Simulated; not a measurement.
# Br6Er4N2, PBE: a self-consistent calculation at fixed positions

Program: an electronic-structure code (development build), plane waves with its own PAW datasets. The cell is a known structure type with other elements put in, then strained and with its atoms displaced. It was generated, and needn't be a real material.

## Input

Lengths are in Å, energies in eV and positions fractional. Keys for the starting density, mixing and convergence are left out.

```yaml
crystal:
  lattice:
    - [0.018056, 3.805137, 0.011171]
    - [7.532032, -1.86687, 0.012081]
    - [-2.774814, 1.863585, -8.873795]
  atoms:
    - { symbol: Br, position: [0.76258, 0.653796, 0.112548] }
    - { symbol: Br, position: [0.222154, 0.327819, 0.863929] }
    - { symbol: Br, position: [0.937637, 0.658339, 0.758523] }
    - { symbol: Br, position: [0.02283, 0.349278, 0.265231] }
    - { symbol: Br, position: [0.667041, 0.815381, 0.485812] }
    - { symbol: Br, position: [0.318323, 0.167433, 0.531705] }
    - { symbol: Er, position: [0.17613, 0.986081, 0.698678] }
    - { symbol: Er, position: [0.869628, 0.01271, 0.280248] }
    - { symbol: "N", position: [0.583712, 0.977201, 0.828895] }
    - { symbol: "N", position: [0.385188, 0.995388, 0.170009] }
    - { symbol: Er, position: [0.374237, 0.771232, 0.930395] }
    - { symbol: Er, position: [0.530393, 0.200473, 0.048658] }
kpoints:
  mp_grid: { grid: [5, 3, 2], shift: [0.5, 0.5, 0.0] }
magnetization:
  spin_polarized: false
scf:
  occupations: { method: fermi_dirac }
  lower_state_search: "off"
hamiltonian:
  pseudopotentials: { kind: paw }
  xc: pbe
basis:
  ecutwfc: 420
```

## Result

- Free energy: -65825.0000 eV per cell, -5485.4167 eV per atom (its zero depends on the PAW datasets)
- Energy extrapolated to zero smearing: -65824.0743 eV per cell
- Valence electrons: 140
- k-points at the start of the run: 16
- Spin: not polarised

Electrons near each atom are the smooth valence density's integral over a sphere (radii in Å: Br 1.40, Er 1.40, N 1.02). The spheres may overlap, only waves up to 11 Å⁻¹ are summed, and the values aren't ionic charges.

| Atom | Electrons |
|---|---|
| Br 1 | 6.22 |
| Br 2 | 6.25 |
| Br 3 | 6.43 |
| Br 4 | 6.25 |
| Br 5 | 6.24 |
| Br 6 | 6.35 |
| Er 7 | 20.47 |
| Er 8 | 20.39 |
| N 9 | 4.91 |
| N 10 | 4.91 |
| Er 11 | 20.54 |
| Er 12 | 20.27 |

Long-wave Fourier components of the smooth valence density, as its integral over the cell times exp(-iG·r), in electrons:

| h k l | d, Å | Re | Im |
|---|---|---|---|
| 0 0 1 | 8.873 | 28.7 | 3.21 |
| 0 1 0 | 7.190 | 50.6 | 1.89 |
| 0 1 -1 | 6.652 | 12.1 | 1.29 |
| 0 1 1 | 4.909 | -22.7 | -0.15 |
| 0 0 2 | 4.436 | -9.62 | -0.27 |
| 0 1 -2 | 4.417 | -3.89 | 4.98 |
| 0 2 -1 | 3.748 | -21.9 | -1.06 |
| 1 0 0 | 3.669 | -10.7 | -11.1 |
| 1 -1 1 | 3.648 | -7.46 | -9.03 |
| 0 2 0 | 3.595 | 0.09 | -4.36 |
| 1 0 1 | 3.550 | 2.27 | -9.21 |
| 1 -1 0 | 3.546 | -2.96 | -7.33 |
| 0 1 2 | 3.351 | -34.1 | -6.83 |
| 0 2 -2 | 3.326 | -37.2 | 2.21 |

This state isn't known to be the ground state.
